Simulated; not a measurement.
# TmCl2, PBEsol +U: a self-consistent calculation at fixed positions

Program: an electronic-structure code (development build), plane waves with its own PAW datasets. The cell is a known structure type with other elements put in, at an estimated volume. It was generated, and needn't be a real material.

## Input

Lengths are in Å, energies in eV and positions fractional. Keys for the starting density, mixing and convergence are left out.

```yaml
crystal:
  lattice:
    - [0.0, 3.2240172, 3.2240172]
    - [3.2240172, 0.0, 3.2240172]
    - [3.2240172, 3.2240172, 0.0]
  atoms:
    - { symbol: Tm, position: [0.0, 0.0, 0.0], spin: 1.0 }
    - { symbol: Cl, position: [0.25, 0.25, 0.25] }
    - { symbol: Cl, position: [0.75, 0.75, 0.75] }
kpoints:
  mp_grid: { grid: [5, 5, 5], shift: [0.0, 0.0, 0.0] }
magnetization:
  spin_polarized: true
scf:
  occupations: { method: fermi_dirac, width: 0.0535 }
hamiltonian:
  pseudopotentials: { kind: paw }
  xc: pbesol
  hubbard:
    projectors: all-electron-ortho-atomic
    sites: [{ species: Tm, l: f, u_eff: 4.41 }]
basis:
  ecutwfc: 420
```

## Result

- Free energy: -14923.5101 eV per cell, -4974.5034 eV per atom (its zero depends on the PAW datasets)
- Energy extrapolated to zero smearing: -14923.5101 eV per cell
- Valence electrons: 37
- k-points at the start of the run: 10
- Spin: collinear
- Total spin moment of the cell: about 1.0 μB

Electrons near each atom are the smooth valence density's integral over a sphere (radii in Å: Tm 1.40, Cl 1.28). The spheres may overlap, only waves up to 11 Å⁻¹ are summed, and the values aren't ionic charges. The spin moments are the program's own, from other spheres that don't overlap.

| Atom | Electrons | Spin moment, μB |
|---|---|---|
| Tm 1 | 20.91 | 1.01 |
| Cl 2 | 6.30 | 0.00 |
| Cl 3 | 6.30 | 0.00 |

Eigenvalues of the Hubbard occupation matrices (spin up; spin down):

- Tm 1 4f: 1.00 1.00 1.00 1.00 1.00 1.00 1.00; 0.01 0.99 0.99 0.99 1.00 1.00 1.00

Long-wave Fourier components of the smooth valence density, as the integral over the cell of the density times exp(-iG·r), in electrons:

| h k l | d, Å | Re | Im |
|---|---|---|---|
| 0 1 0 | 3.723 | 17.7 | 0.00 |
| 1 0 0 | 3.723 | 17.7 | 0.00 |
| 0 0 1 | 3.723 | 17.7 | 0.00 |
| 1 1 1 | 3.723 | 17.7 | 0.00 |
| 0 1 1 | 3.224 | 8.74 | 0.00 |
| 1 0 1 | 3.224 | 8.74 | 0.00 |
| 1 1 0 | 3.224 | 8.74 | 0.00 |
| 0 1 -1 | 2.280 | 17.4 | 0.00 |
| 1 0 -1 | 2.280 | 17.4 | 0.00 |
| 1 -1 0 | 2.280 | 17.4 | 0.00 |
| 1 1 2 | 2.280 | 17.4 | 0.00 |
| 1 2 1 | 2.280 | 17.4 | 0.00 |
| 2 1 1 | 2.280 | 17.4 | 0.00 |
| 0 2 1 | 1.944 | 11.4 | 0.00 |

This state isn't known to be the ground state. An open f shell has many self-consistent states, and a run often ends in a higher one.
